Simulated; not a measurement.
# Ti4Ge4Nd4, PBE: a self-consistent calculation at fixed positions

Program: an electronic-structure code (development build), plane waves with its own PAW datasets. The cell matches entry 1526896 of the Crystallography Open Database, at 1.042 times its volume per atom.

## Input

Lengths are in Å, energies in eV and positions fractional. Keys for the starting density, mixing and convergence are left out.

```yaml
crystal:
  lattice:
    - [4.16743867, 0.0, 0.0]
    - [0.0, 8.33487733, 0.0]
    - [0.0, 0.0, 7.9455108]
  atoms:
    - { symbol: Ti, position: [0.75, 0.125, 0.0], spin: 1.0 }
    - { symbol: Ti, position: [0.75, 0.625, 0.0], spin: 1.0 }
    - { symbol: Ti, position: [0.25, 0.375, 0.0], spin: 1.0 }
    - { symbol: Ti, position: [0.25, 0.875, 0.0], spin: 1.0 }
    - { symbol: Ge, position: [0.25, 0.125, 0.225], spin: 0.0 }
    - { symbol: Ge, position: [0.25, 0.625, 0.225], spin: 0.0 }
    - { symbol: Ge, position: [0.75, 0.375, 0.775], spin: 0.0 }
    - { symbol: Ge, position: [0.75, 0.875, 0.775], spin: 0.0 }
    - { symbol: Nd, position: [0.25, 0.125, 0.652], spin: 3.0 }
    - { symbol: Nd, position: [0.25, 0.625, 0.652], spin: 3.0 }
    - { symbol: Nd, position: [0.75, 0.375, 0.348], spin: 3.0 }
    - { symbol: Nd, position: [0.75, 0.875, 0.348], spin: 3.0 }
kpoints:
  mp_grid: { grid: [4, 2, 3], shift: [0.0, 0.5, 0.0] }
magnetization:
  spin_polarized: true
scf:
  occupations: { method: fermi_dirac }
hamiltonian:
  pseudopotentials: { kind: paw }
  xc: pbe
basis:
  ecutwfc: 420
```

## Result

- Free energy: -56509.9214 eV per cell, -4709.1601 eV per atom (its zero depends on the PAW datasets)
- Energy extrapolated to zero smearing: -56509.5219 eV per cell
- Valence electrons: 160
- k-points at the start of the run: 12 (the crystal's symmetry wasn't imposed)
- Spin: collinear
- Total spin moment of the cell: about 17.1 μB

Electrons near each atom are the smooth valence density's integral over a sphere (radii in Å: Ti 1.40, Ge 1.40, Nd 1.40). The spheres may overlap, only waves up to 11 Å⁻¹ are summed, and the values aren't ionic charges. The spin moments are the program's own, from other spheres that don't overlap.

| Atom | Electrons | Spin moment, μB |
|---|---|---|
| Ti 1 | 10.85 | 0.30 |
| Ti 2 | 10.85 | 0.30 |
| Ti 3 | 10.85 | 0.30 |
| Ti 4 | 10.85 | 0.30 |
| Ge 5 | 13.10 | -0.04 |
| Ge 6 | 13.10 | -0.04 |
| Ge 7 | 13.10 | -0.04 |
| Ge 8 | 13.10 | -0.04 |
| Nd 9 | 11.59 | 3.41 |
| Nd 10 | 11.59 | 3.41 |
| Nd 11 | 11.59 | 3.41 |
| Nd 12 | 11.59 | 3.41 |

Long-wave Fourier components of the smooth valence density, as its integral over the cell times exp(-iG·r), in electrons:

| h k l | d, Å | Re | Im |
|---|---|---|---|
| 0 0 1 | 7.946 | 24.0 | 0.00 |
| 0 0 2 | 3.973 | -19.2 | 0.00 |
| 1 0 1 | 3.691 | -15.9 | 0.00 |
| 1 0 -1 | 3.691 | 15.9 | 0.00 |
| 0 2 1 | 3.691 | -15.9 | 0.00 |
| 0 2 -1 | 3.691 | 15.9 | 0.00 |
| 1 2 0 | 2.947 | -35.6 | 0.00 |
| 1 -2 0 | 2.947 | 35.6 | 0.00 |
| 1 0 2 | 2.876 | -35.0 | 0.00 |
| 1 0 -2 | 2.876 | 35.0 | 0.00 |
| 0 2 2 | 2.876 | -35.0 | 0.00 |
| 0 2 -2 | 2.876 | 34.9 | 0.00 |
| 1 2 1 | 2.763 | 34.9 | 0.00 |
| 1 2 -1 | 2.763 | 34.9 | 0.00 |

This state isn't known to be the ground state. An open f shell has many self-consistent states, and a run often ends in a higher one.
